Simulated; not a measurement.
# Ge2O6Li4, PBE: a self-consistent calculation at fixed positions

Program: an electronic-structure code (development build), plane waves with its own PAW datasets. The cell is a slab in vacuum. It was generated, and needn't be a real material.

## Input

Lengths are in Å, energies in eV and positions fractional. Keys for the starting density, mixing and convergence are left out.

```yaml
crystal:
  lattice:
    - [4.940082, 0.0, 0.0]
    - [-0.017047, -5.665183, 0.0]
    - [0.0, 0.0, 13.21315]
  atoms:
    - { symbol: Ge, position: [0.524119, 0.745577, 0.17897] }
    - { symbol: Ge, position: [0.985487, 0.928522, 0.056172] }
    - { symbol: O, position: [0.12343, 0.770172, 0.169324] }
    - { symbol: O, position: [0.611743, 0.909364, 0.068394] }
    - { symbol: Li, position: [0.973838, 0.945746, 0.322432] }
    - { symbol: Li, position: [0.479044, 0.256859, 0.298366] }
    - { symbol: Li, position: [0.987793, 0.400409, 0.187546] }
    - { symbol: Li, position: [0.475543, 0.263708, 0.056755] }
    - { symbol: O, position: [0.590784, 0.920413, 0.298001] }
    - { symbol: O, position: [0.087973, 0.261221, 0.323036] }
    - { symbol: O, position: [0.582672, 0.456563, 0.186388] }
    - { symbol: O, position: [0.10992, 0.209462, 0.053319] }
kpoints:
  mp_grid: { grid: [4, 3, 1], shift: [0.0, 0.0, 0.0] }
magnetization:
  spin_polarized: false
scf:
  occupations: { method: fermi_dirac }
  lower_state_search: "off"
hamiltonian:
  pseudopotentials: { kind: paw }
  xc: pbe
basis:
  ecutwfc: 420
```

## Result

- Free energy: -12815.4257 eV per cell, -1067.9521 eV per atom (its zero depends on the PAW datasets)
- Energy extrapolated to zero smearing: -12815.2772 eV per cell
- Valence electrons: 76
- k-points at the start of the run: 7
- Spin: not polarised

Electrons near each atom are the smooth valence density's integral over a sphere (radii in Å: Ge 1.40, O 0.95, Li 1.40). The spheres may overlap, only waves up to 11 Å⁻¹ are summed, and the values aren't ionic charges.

| Atom | Electrons |
|---|---|
| Ge 1 | 14.46 |
| Ge 2 | 13.98 |
| O 3 | 5.65 |
| O 4 | 5.74 |
| Li 5 | 3.19 |
| Li 6 | 3.27 |
| Li 7 | 3.06 |
| Li 8 | 3.17 |
| O 9 | 5.59 |
| O 10 | 5.45 |
| O 11 | 5.79 |
| O 12 | 5.71 |

Long-wave Fourier components of the smooth valence density, as its integral over the cell times exp(-iG·r), in electrons:

| h k l | d, Å | Re | Im |
|---|---|---|---|
| 0 0 1 | 13.213 | 32.0 | -52.1 |
| 0 0 2 | 6.607 | -9.01 | -26.9 |
| 0 1 0 | 5.665 | 16.6 | 10.4 |
| 0 1 1 | 5.207 | 19.7 | 3.14 |
| 0 1 -1 | 5.207 | 1.45 | 14.8 |
| 1 0 0 | 4.940 | -0.50 | 1.61 |
| 1 0 1 | 4.627 | 5.71 | 7.46 |
| 1 0 -1 | 4.627 | 2.22 | -5.79 |
| 0 0 3 | 4.404 | 1.13 | -9.47 |
| 0 1 2 | 4.301 | 26.6 | -7.41 |
| 0 1 -2 | 4.301 | -3.94 | -3.42 |
| 1 0 2 | 3.956 | 16.6 | 1.61 |
| 1 0 -2 | 3.956 | 13.5 | -5.00 |
| 1 -1 0 | 3.729 | 15.9 | 12.6 |

This state isn't known to be the ground state.
